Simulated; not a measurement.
# S8Cs4Pd6, PBE: a self-consistent calculation at fixed positions

Program: an electronic-structure code (development build), plane waves with its own PAW datasets. The cell is disordered. It was generated, and needn't be a real material.

## Input

Lengths are in Å, energies in eV and positions fractional. Keys for the starting density, mixing and convergence are left out.

```yaml
crystal:
  lattice:
    - [7.366481, -0.311418, 0.94851]
    - [-0.114024, 8.786813, -0.054209]
    - [-0.671565, -0.951132, 7.525653]
  atoms:
    - { symbol: S, position: [0.494727, 0.851485, 0.729591] }
    - { symbol: S, position: [0.907128, 0.381757, 0.534313] }
    - { symbol: S, position: [0.63607, 0.497544, 0.889513] }
    - { symbol: S, position: [0.590002, 0.1275, 0.637784] }
    - { symbol: S, position: [0.696744, 0.851548, 0.235736] }
    - { symbol: S, position: [0.093368, 0.069738, 0.463665] }
    - { symbol: S, position: [0.736132, 0.120079, 0.333627] }
    - { symbol: S, position: [0.32289, 0.264987, 0.493709] }
    - { symbol: Cs, position: [0.231213, 0.553166, 0.780271] }
    - { symbol: Cs, position: [0.588985, 0.504983, 0.315679] }
    - { symbol: Cs, position: [0.084634, 0.72068, 0.291111] }
    - { symbol: Cs, position: [0.087429, 0.267181, 0.145882] }
    - { symbol: Pd, position: [0.32465, 0.94798, 0.01933] }
    - { symbol: Pd, position: [0.117334, 0.911686, 0.718996] }
    - { symbol: Pd, position: [0.913272, 0.171131, 0.740873] }
    - { symbol: Pd, position: [0.800697, 0.726916, 0.662077] }
    - { symbol: Pd, position: [0.614731, 0.208573, 0.974706] }
    - { symbol: Pd, position: [0.419842, 0.994569, 0.371852] }
kpoints:
  mp_grid: { grid: [3, 2, 3], shift: [0.5, 0.5, 0.0] }
magnetization:
  spin_polarized: false
scf:
  occupations: { method: fermi_dirac }
  lower_state_search: "off"
hamiltonian:
  pseudopotentials: { kind: paw }
  xc: pbe
basis:
  ecutwfc: 420
```

## Result

- Free energy: -71733.8495 eV per cell, -3985.2139 eV per atom (its zero depends on the PAW datasets)
- Energy extrapolated to zero smearing: -71733.6373 eV per cell
- Valence electrons: 192
- k-points at the start of the run: 9
- Spin: not polarised

Electrons near each atom are the smooth valence density's integral over a sphere (radii in Å: S 1.32, Cs 1.40, Pd 1.40). The spheres may overlap, only waves up to 11 Å⁻¹ are summed, and the values aren't ionic charges.

| Atom | Electrons |
|---|---|
| S 1 | 5.05 |
| S 2 | 5.12 |
| S 3 | 5.04 |
| S 4 | 5.06 |
| S 5 | 5.12 |
| S 6 | 5.21 |
| S 7 | 5.10 |
| S 8 | 5.17 |
| Cs 9 | 6.72 |
| Cs 10 | 6.72 |
| Cs 11 | 6.71 |
| Cs 12 | 6.72 |
| Pd 13 | 17.06 |
| Pd 14 | 17.09 |
| Pd 15 | 17.10 |
| Pd 16 | 16.95 |
| Pd 17 | 16.98 |
| Pd 18 | 17.20 |

Long-wave Fourier components of the smooth valence density, as the integral over the cell of the density times exp(-iG·r), in electrons:

| h k l | d, Å | Re | Im |
|---|---|---|---|
| 0 1 0 | 8.702 | 49.5 | -7.22 |
| 0 0 1 | 7.545 | -8.07 | 26.2 |
| 1 0 0 | 7.417 | -4.60 | 2.85 |
| 0 1 -1 | 6.099 | 4.77 | -13.4 |
| 1 -1 0 | 5.791 | -20.3 | -25.8 |
| 1 1 0 | 5.510 | 4.79 | -18.2 |
| 1 0 1 | 5.391 | -28.1 | 21.4 |
| 0 1 1 | 5.372 | -5.37 | -8.58 |
| 1 0 -1 | 5.194 | -2.89 | -30.8 |
| 1 -1 1 | 4.870 | -20.7 | 8.46 |
| 1 1 -1 | 4.567 | 18.5 | -22.1 |
| 1 -1 -1 | 4.360 | -15.9 | -17.2 |
| 0 2 0 | 4.351 | -1.89 | -2.83 |
| 1 1 1 | 4.341 | 15.7 | 23.4 |

This state isn't known to be the ground state.
